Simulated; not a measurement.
# La4Pb2Zn9, r2SCAN: a self-consistent calculation at fixed positions

Program: an electronic-structure code (development build), plane waves with its own PAW datasets. The cell is a crystal's, with a point defect. It was generated, and needn't be a real material.

## Input

Lengths are in Å, energies in eV and positions fractional. Keys for the starting density, mixing and convergence are left out.

```yaml
crystal:
  lattice:
    - [4.532984, 0.000769, 0.005172]
    - [2.265071, -8.378517, 0.001239]
    - [-0.010415, -0.001467, -9.130322]
  atoms:
    - { symbol: La, position: [0.819897, 0.410717, 0.78896] }
    - { symbol: La, position: [0.226492, 0.596801, 0.262046] }
    - { symbol: La, position: [0.04124, 0.997843, 0.029991] }
    - { symbol: La, position: [0.920178, 0.998477, 0.520664] }
    - { symbol: Pb, position: [0.463191, 0.102166, 0.746141] }
    - { symbol: Pb, position: [0.530829, 0.911276, 0.240786] }
    - { symbol: Zn, position: [0.758669, 0.410286, 0.403436] }
    - { symbol: Zn, position: [0.821859, 0.368286, 0.108861] }
    - { symbol: Zn, position: [0.213069, 0.625981, 0.58322] }
    - { symbol: Zn, position: [0.314246, 0.323933, 0.0019] }
    - { symbol: Zn, position: [0.678575, 0.695352, 0.502489] }
    - { symbol: Zn, position: [0.616465, 0.67102, 0.991496] }
    - { symbol: Zn, position: [0.286172, 0.323059, 0.512281] }
    - { symbol: Zn, position: [0.616959, 0.775819, 0.756033] }
    - { symbol: Zn, position: [0.370058, 0.192745, 0.254297] }
kpoints:
  mp_grid: { grid: [4, 2, 2], shift: [0.0, 0.5, 0.0] }
magnetization:
  spin_polarized: false
scf:
  occupations: { method: fermi_dirac }
  lower_state_search: "off"
hamiltonian:
  pseudopotentials: { kind: paw }
  xc: r2scan
basis:
  ecutwfc: 500
```

## Result

- Free energy: -78835.3131 eV per cell, -5255.6875 eV per atom (its zero depends on the PAW datasets)
- Energy extrapolated to zero smearing: -78835.1992 eV per cell
- Valence electrons: 180
- k-points at the start of the run: 8
- Spin: not polarised

Electrons near each atom are the smooth valence density's integral over a sphere (radii in Å: La 1.40, Pb 1.40, Zn 1.40). The spheres may overlap, only waves up to 11 Å⁻¹ are summed, and the values aren't ionic charges.

| Atom | Electrons |
|---|---|
| La 1 | 8.20 |
| La 2 | 8.25 |
| La 3 | 8.22 |
| La 4 | 8.22 |
| Pb 5 | 12.29 |
| Pb 6 | 12.40 |
| Zn 7 | 11.36 |
| Zn 8 | 11.40 |
| Zn 9 | 11.35 |
| Zn 10 | 11.40 |
| Zn 11 | 11.49 |
| Zn 12 | 11.26 |
| Zn 13 | 11.35 |
| Zn 14 | 11.34 |
| Zn 15 | 11.41 |

Long-wave Fourier components of the smooth valence density, as its integral over the cell times exp(-iG·r), in electrons:

| h k l | d, Å | Re | Im |
|---|---|---|---|
| 0 0 1 | 9.130 | -8.38 | -7.32 |
| 0 1 0 | 8.379 | -14.7 | -5.76 |
| 0 1 1 | 6.174 | -4.84 | -6.77 |
| 0 1 -1 | 6.172 | 16.7 | -11.4 |
| 0 0 2 | 4.565 | 10.1 | -10.6 |
| 1 0 0 | 4.376 | -29.3 | 5.99 |
| 1 1 0 | 4.375 | -30.0 | -13.5 |
| 0 2 0 | 4.189 | -13.9 | 6.14 |
| 0 1 2 | 4.009 | -21.9 | -2.68 |
| 0 1 -2 | 4.008 | -27.2 | 3.23 |
| 1 0 -1 | 3.950 | 2.02 | 4.93 |
| 1 1 -1 | 3.949 | 2.01 | -11.2 |
| 1 0 1 | 3.943 | -8.25 | 1.49 |
| 1 1 1 | 3.942 | -1.44 | -19.0 |

This state isn't known to be the ground state.
